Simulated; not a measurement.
# FeF6Rb2Ta, PBE: a self-consistent calculation at fixed positions

Program: an electronic-structure code (development build), plane waves with its own PAW datasets. The cell is a known structure type with other elements put in, at an estimated volume. It was generated, and needn't be a real material.

## Input

Lengths are in Å, energies in eV and positions fractional. Keys for the starting density, mixing and convergence are left out.

```yaml
crystal:
  lattice:
    - [0.0, 4.219856, 4.219856]
    - [4.219856, 0.0, 4.219856]
    - [4.219856, 4.219856, 0.0]
  atoms:
    - { symbol: Fe, position: [0.0, 0.0, 0.0] }
    - { symbol: F, position: [0.7716, 0.2284, 0.2284] }
    - { symbol: F, position: [0.2284, 0.7716, 0.2284] }
    - { symbol: F, position: [0.2284, 0.7716, 0.7716] }
    - { symbol: F, position: [0.7716, 0.2284, 0.7716] }
    - { symbol: F, position: [0.2284, 0.2284, 0.7716] }
    - { symbol: F, position: [0.7716, 0.7716, 0.2284] }
    - { symbol: Rb, position: [0.25, 0.25, 0.25] }
    - { symbol: Rb, position: [0.75, 0.75, 0.75] }
    - { symbol: Ta, position: [0.5, 0.5, 0.5] }
kpoints:
  mp_grid: { grid: [4, 4, 4], shift: [0.0, 0.0, 0.0] }
magnetization:
  spin_polarized: false
scf:
  occupations: { method: gaussian, width: 0.0744 }
  lower_state_search: "off"
hamiltonian:
  pseudopotentials: { kind: paw }
  xc: pbe
basis:
  ecutwfc: 420
```

## Result

- Free energy: -25798.8437 eV per cell, -2579.8844 eV per atom (its zero depends on the PAW datasets)
- Energy extrapolated to zero smearing: -25798.7988 eV per cell
- Valence electrons: 89
- k-points at the start of the run: 8
- Spin: not polarised

Electrons near each atom are the smooth valence density's integral over a sphere (radii in Å: Fe 1.40, F 0.96, Rb 1.40, Ta 1.40). The spheres may overlap, only waves up to 11 Å⁻¹ are summed, and the values aren't ionic charges.

| Atom | Electrons |
|---|---|
| Fe 1 | 16.56 |
| F 2 | 6.72 |
| F 3 | 6.72 |
| F 4 | 6.72 |
| F 5 | 6.72 |
| F 6 | 6.72 |
| F 7 | 6.72 |
| Rb 8 | 7.49 |
| Rb 9 | 7.49 |
| Ta 10 | 10.96 |

Long-wave Fourier components of the smooth valence density, as its integral over the cell times exp(-iG·r), in electrons:

| h k l | d, Å | Re | Im |
|---|---|---|---|
| 0 0 1 | 4.873 | 9.37 | 0.00 |
| 0 1 0 | 4.873 | 9.37 | 0.00 |
| 1 0 0 | 4.873 | 9.37 | 0.00 |
| 1 1 1 | 4.873 | 9.37 | 0.00 |
| 0 1 1 | 4.220 | 23.3 | 0.00 |
| 1 0 1 | 4.220 | 23.3 | 0.00 |
| 1 1 0 | 4.220 | 23.3 | 0.00 |
| 0 1 -1 | 2.984 | 16.1 | 0.00 |
| 1 0 -1 | 2.984 | 16.1 | 0.00 |
| 1 1 2 | 2.984 | 16.1 | 0.00 |
| 1 -1 0 | 2.984 | 16.1 | 0.00 |
| 1 2 1 | 2.984 | 16.1 | 0.00 |
| 2 1 1 | 2.984 | 16.1 | 0.00 |
| 0 1 2 | 2.545 | 3.72 | 0.00 |

This state isn't known to be the ground state.
